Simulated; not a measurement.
# NdO6C3H3, a composed functional: a self-consistent calculation at fixed positions

Program: an electronic-structure code (development build), plane waves with its own PAW datasets. The cell is strained, with displaced atoms. It was generated, and needn't be a real material.

## Input

Lengths are in Å, energies in eV and positions fractional. Keys for the starting density, mixing and convergence are left out.

```yaml
crystal:
  lattice:
    - [5.33641, 3.008058, 1.412219]
    - [-5.413226, 3.172006, 1.342472]
    - [0.103575, -6.181074, 1.379625]
  atoms:
    - { symbol: Nd, position: [0.818791, 0.828591, 0.819847] }
    - { symbol: O, position: [0.222075, 0.22774, 0.489627] }
    - { symbol: O, position: [0.450856, 0.182636, 0.18069] }
    - { symbol: O, position: [0.210583, 0.459728, 0.197261] }
    - { symbol: O, position: [0.927592, 0.526044, 0.918109] }
    - { symbol: O, position: [0.923078, 0.905475, 0.514274] }
    - { symbol: O, position: [0.5531, 0.943635, 0.952997] }
    - { symbol: C, position: [0.185029, 0.643449, 0.177978] }
    - { symbol: C, position: [0.198186, 0.175067, 0.648321] }
    - { symbol: C, position: [0.652175, 0.202401, 0.19917] }
    - { symbol: H, position: [0.422259, 0.939362, 0.413419] }
    - { symbol: H, position: [0.401073, 0.409382, 0.915187] }
    - { symbol: H, position: [0.964024, 0.438466, 0.455812] }
kpoints:
  mp_grid: { grid: [5, 5, 5], shift: [0.0, 0.0, 0.5] }
magnetization:
  spin_polarized: false
scf:
  occupations: { method: fermi_dirac }
  lower_state_search: "off"
hamiltonian:
  pseudopotentials: { kind: paw }
  xc: { exchange: rpw86, correlation: pbe }
basis:
  ecutwfc: 420
```

## Result

- Free energy: -11642.5004 eV per cell, -895.5770 eV per atom (its zero depends on the PAW datasets)
- Energy extrapolated to zero smearing: -11642.2270 eV per cell
- Valence electrons: 65
- k-points at the start of the run: 63
- Spin: not polarised

Electrons near each atom are the smooth valence density's integral over a sphere (radii in Å: Nd 1.40, O 0.95, C 1.06, H 0.66). The spheres may overlap, only waves up to 11 Å⁻¹ are summed, and the values aren't ionic charges.

| Atom | Electrons |
|---|---|
| Nd 1 | 11.32 |
| O 2 | 6.00 |
| O 3 | 6.13 |
| O 4 | 5.90 |
| O 5 | 5.95 |
| O 6 | 5.94 |
| O 7 | 6.00 |
| C 8 | 5.37 |
| C 9 | 5.71 |
| C 10 | 5.97 |
| H 11 | 0.85 |
| H 12 | 0.98 |
| H 13 | 0.77 |

Long-wave Fourier components of the smooth valence density, as the integral over the cell of the density times exp(-iG·r), in electrons:

| h k l | d, Å | Re | Im |
|---|---|---|---|
| 0 1 -1 | 5.428 | 8.21 | -0.37 |
| 1 -1 0 | 5.373 | 8.32 | 0.06 |
| 1 0 -1 | 5.287 | 7.21 | -0.61 |
| 1 0 0 | 3.785 | 4.79 | -0.96 |
| 0 0 1 | 3.776 | 6.08 | -0.67 |
| 0 1 0 | 3.770 | 5.40 | -1.30 |
| 1 -2 1 | 3.141 | -6.86 | 0.81 |
| 1 -1 1 | 3.125 | -13.5 | 11.2 |
| 1 1 -2 | 3.089 | -7.92 | -1.95 |
| 1 1 -1 | 3.085 | -12.7 | 9.60 |
| 2 -1 -1 | 3.058 | -7.74 | 4.15 |
| 1 -1 -1 | 3.054 | -14.2 | -9.37 |
| 0 2 -2 | 2.714 | 14.7 | -0.11 |
| 0 1 -2 | 2.694 | 14.0 | -0.20 |

This state isn't known to be the ground state. Spin polarisation was switched off, and a magnetic state may lie much lower.
